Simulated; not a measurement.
# Pd5I2Al, LDA: a self-consistent calculation at fixed positions

Program: an electronic-structure code (development build), plane waves with its own PAW datasets. The cell is strained, with displaced atoms. It was generated, and needn't be a real material.

## Input

Lengths are in Å, energies in eV and positions fractional. Keys for the starting density, mixing and convergence are left out.

```yaml
crystal:
  lattice:
    - [0.128269, 4.075535, 0.120225]
    - [4.116075, 0.128269, 0.024811]
    - [2.06229, 1.811738, -9.790516]
  atoms:
    - { symbol: Pd, position: [0.031828, 0.987318, 0.008432], spin: 1, spin_axis: [0.45523, -0.1808, 0.87182] }
    - { symbol: I, position: [0.213735, 0.109168, 0.638042] }
    - { symbol: I, position: [0.818898, 0.791073, 0.343962] }
    - { symbol: Pd, position: [0.644951, 0.05645, 0.821009], spin: 1, spin_axis: [0.12376, -0.67794, -0.72463] }
    - { symbol: Pd, position: [0.999499, 0.645984, 0.824998], spin: 1, spin_axis: [0.35961, 0.91095, -0.20211] }
    - { symbol: Pd, position: [0.419696, 0.875401, 0.136181], spin: 1, spin_axis: [0.45986, 0.84238, -0.28095] }
    - { symbol: Pd, position: [0.912391, 0.341441, 0.176716], spin: 1, spin_axis: [-0.30256, 0.56448, 0.768] }
    - { symbol: Al, position: [0.501965, 0.498926, 0.018956] }
kpoints:
  mp_grid: { grid: [5, 5, 2], shift: [0.5, 0.0, 0.0] }
magnetization:
  noncollinear: true
  spin_orbit: false
scf:
  occupations: { method: gaussian, width: 0.2225 }
hamiltonian:
  pseudopotentials: { kind: paw }
  xc: lda
basis:
  ecutwfc: 420
```

## Result

- Free energy: -49446.1538 eV per cell, -6180.7692 eV per atom (its zero depends on the PAW datasets)
- Energy extrapolated to zero smearing: -49446.0905 eV per cell
- Valence electrons: 127
- k-points at the start of the run: 50
- Spin: spinor wavefunctions, with every site's spin moment under 0.01 μB

Electrons near each atom are the smooth valence density's integral over a sphere (radii in Å: Pd 1.40, I 1.40, Al 1.40). The spheres may overlap, only waves up to 11 Å⁻¹ are summed, and the values aren't ionic charges.

| Atom | Electrons |
|---|---|
| Pd 1 | 17.86 |
| I 2 | 15.14 |
| I 3 | 15.12 |
| Pd 4 | 17.67 |
| Pd 5 | 17.73 |
| Pd 6 | 17.90 |
| Pd 7 | 17.56 |
| Al 8 | 2.70 |

Long-wave Fourier components of the smooth valence density, as its integral over the cell times exp(-iG·r), in electrons:

| h k l | d, Å | Re | Im |
|---|---|---|---|
| 0 0 1 | 9.850 | 34.6 | 0.16 |
| 0 0 2 | 4.925 | -20.4 | -5.86 |
| 0 1 0 | 4.031 | 32.4 | 9.67 |
| 1 0 0 | 4.027 | 25.5 | 8.04 |
| 0 1 1 | 4.016 | 17.1 | 11.4 |
| 1 0 1 | 3.935 | 17.3 | 2.94 |
| 1 0 -1 | 3.550 | -1.52 | 1.77 |
| 0 1 -1 | 3.498 | 2.69 | -3.57 |
| 0 1 2 | 3.469 | -12.0 | -7.30 |
| 1 0 2 | 3.369 | -26.8 | -6.69 |
| 0 0 3 | 3.283 | -14.1 | -8.09 |
| 1 1 1 | 2.984 | -12.6 | -7.10 |
| 1 0 -2 | 2.915 | 27.6 | -19.1 |
| 1 1 0 | 2.896 | -13.9 | -6.38 |

This state isn't known to be the ground state.
